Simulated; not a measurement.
# Sr2Ni2O3, PBEsol +U: a self-consistent calculation at fixed positions

Program: an electronic-structure code (development build), plane waves with its own PAW datasets. The cell is a crystal's, with a point defect. It was generated, and needn't be a real material.

## Input

Lengths are in Å, energies in eV and positions fractional. Keys for the starting density, mixing and convergence are left out.

```yaml
crystal:
  lattice:
    - [3.566831, 0.008296, 0.007723]
    - [1.764462, -8.187924, -0.018267]
    - [-0.008443, -0.010589, -3.92877]
  atoms:
    - { symbol: Sr, position: [0.317674, 0.344168, 0.749637] }
    - { symbol: Sr, position: [0.644698, 0.65788, 0.26418] }
    - { symbol: Ni, position: [0.091441, 0.877817, 0.732944], spin: 2, spin_axis: [-0.49999, -0.86603, 0.0] }
    - { symbol: Ni, position: [0.899098, 0.097434, 0.203257], spin: 2, spin_axis: [1.0, 1.0e-05, 0.0] }
    - { symbol: O, position: [0.963855, 0.10212, 0.752044] }
    - { symbol: O, position: [0.091748, 0.894599, 0.212702] }
    - { symbol: O, position: [0.797831, 0.343533, 0.276617] }
kpoints:
  mp_grid: { grid: [5, 3, 5], shift: [0.0, 0.0, 0.0] }
magnetization:
  noncollinear: true
  spin_orbit: false
scf:
  occupations: { method: fermi_dirac }
hamiltonian:
  pseudopotentials: { kind: paw }
  xc: pbesol
  hubbard:
    projectors: all-electron-ortho-atomic
    sites: [{ species: Ni, l: d, u_eff: 2.34 }]
basis:
  ecutwfc: 420
```

## Result

- Free energy: -20275.9067 eV per cell, -2896.5581 eV per atom (its zero depends on the PAW datasets)
- Energy extrapolated to zero smearing: -20275.8682 eV per cell
- Valence electrons: 74
- k-points at the start of the run: 75
- Spin: spinor wavefunctions
- Total spin moment of the cell: about (-0.2, -0.2, 0.0) μB

Electrons near each atom are the smooth valence density's integral over a sphere (radii in Å: Sr 1.40, Ni 1.38, O 0.95). The spheres may overlap, only waves up to 11 Å⁻¹ are summed, and the values aren't ionic charges. The spin moments are the program's own, under a smooth weight round each atom that overlaps its neighbours', so an atom can show some of a neighbour's spin and they needn't add up to the total.

| Atom | Electrons | Spin moment (x, y, z), μB |
|---|---|---|
| Sr 1 | 8.07 | 0.01, 0.01, 0.00 |
| Sr 2 | 8.11 | 0.02, 0.03, 0.00 |
| Ni 3 | 18.05 | -0.31, -0.44, 0.00 |
| Ni 4 | 18.63 | 0.06, 0.08, 0.00 |
| O 5 | 5.69 | -0.05, -0.07, 0.00 |
| O 6 | 5.74 | -0.02, -0.03, 0.00 |
| O 7 | 5.58 | 0.00, 0.00, 0.00 |

Eigenvalues of the Hubbard occupation matrices (spin and orbital together):

- Ni 3 3d: 0.32 0.78 0.90 0.94 0.95 0.96 0.97 0.98 0.98 0.99
- Ni 4 3d: 0.37 0.48 0.93 0.93 0.97 0.98 0.98 0.98 0.98 0.98

Long-wave Fourier components of the smooth valence density, as its integral over the cell times exp(-iG·r), in electrons:

| h k l | d, Å | Re | Im |
|---|---|---|---|
| 0 1 0 | 8.192 | 22.9 | -2.63 |
| 0 2 0 | 4.096 | 1.33 | 5.92 |
| 0 0 1 | 3.929 | 2.58 | -4.19 |
| 0 1 1 | 3.550 | -3.14 | -0.71 |
| 0 1 -1 | 3.535 | 11.2 | -4.41 |
| 1 0 0 | 3.489 | 28.2 | 3.13 |
| 1 1 0 | 3.482 | 36.2 | -2.79 |
| 1 -1 0 | 2.993 | 16.4 | -1.35 |
| 1 2 0 | 2.980 | 28.7 | 3.30 |
| 0 2 1 | 2.843 | -18.8 | -6.48 |
| 0 2 -1 | 2.828 | 22.7 | -2.41 |
| 0 3 0 | 2.731 | -2.92 | -4.15 |
| 1 0 -1 | 2.615 | -18.8 | 0.39 |
| 1 1 -1 | 2.610 | 13.3 | 3.93 |

This state isn't known to be the ground state.
